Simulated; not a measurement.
# ScHg, r2SCAN: a self-consistent calculation at fixed positions

Program: an electronic-structure code (development build), plane waves with its own PAW datasets. The cell is a known structure type with other elements put in, at an estimated volume. It was generated, and needn't be a real material.

## Input

Lengths are in Å, energies in eV and positions fractional. Keys for the starting density, mixing and convergence are left out.

```yaml
crystal:
  lattice:
    - [3.568223, 0.0, 0.0]
    - [0.0, 3.568223, 0.0]
    - [0.0, 0.0, 3.568223]
  atoms:
    - { symbol: Sc, position: [0.5, 0.5, 0.5] }
    - { symbol: Hg, position: [0.0, 0.0, 0.0] }
kpoints:
  mp_grid: { grid: [5, 5, 5], shift: [0.5, 0.5, 0.5] }
magnetization:
  spin_polarized: false
scf:
  occupations: { method: fermi_dirac }
  lower_state_search: "off"
hamiltonian:
  pseudopotentials: { kind: paw }
  xc: r2scan
basis:
  ecutwfc: 500
```

## Result

- Free energy: -15969.4207 eV per cell, -7984.7104 eV per atom (its zero depends on the PAW datasets)
- Energy extrapolated to zero smearing: -15969.3995 eV per cell
- Valence electrons: 31
- k-points at the start of the run: 10
- Spin: not polarised

Electrons near each atom are the smooth valence density's integral over a sphere (radii in Å: Sc 1.40, Hg 1.40). The spheres may overlap, only waves up to 11 Å⁻¹ are summed, and the values aren't ionic charges.

| Atom | Electrons |
|---|---|
| Sc 1 | 9.32 |
| Hg 2 | 18.70 |

Long-wave Fourier components of the smooth valence density, as its integral over the cell times exp(-iG·r), in electrons:

| h k l | d, Å | Re | Im |
|---|---|---|---|
| 0 0 1 | 3.568 | 7.12 | 0.00 |
| 0 1 0 | 3.568 | 7.12 | 0.00 |
| 1 0 0 | 3.568 | 7.12 | 0.00 |
| 0 1 1 | 2.523 | 15.8 | 0.00 |
| 0 1 -1 | 2.523 | 15.8 | 0.00 |
| 1 0 1 | 2.523 | 15.8 | 0.00 |
| 1 0 -1 | 2.523 | 15.8 | 0.00 |
| 1 1 0 | 2.523 | 15.8 | 0.00 |
| 1 -1 0 | 2.523 | 15.8 | 0.00 |
| 1 1 1 | 2.060 | 3.73 | 0.00 |
| 1 1 -1 | 2.060 | 3.73 | 0.00 |
| 1 -1 1 | 2.060 | 3.73 | 0.00 |
| 1 -1 -1 | 2.060 | 3.73 | 0.00 |
| 0 0 2 | 1.784 | 9.73 | 0.00 |

This state isn't known to be the ground state.
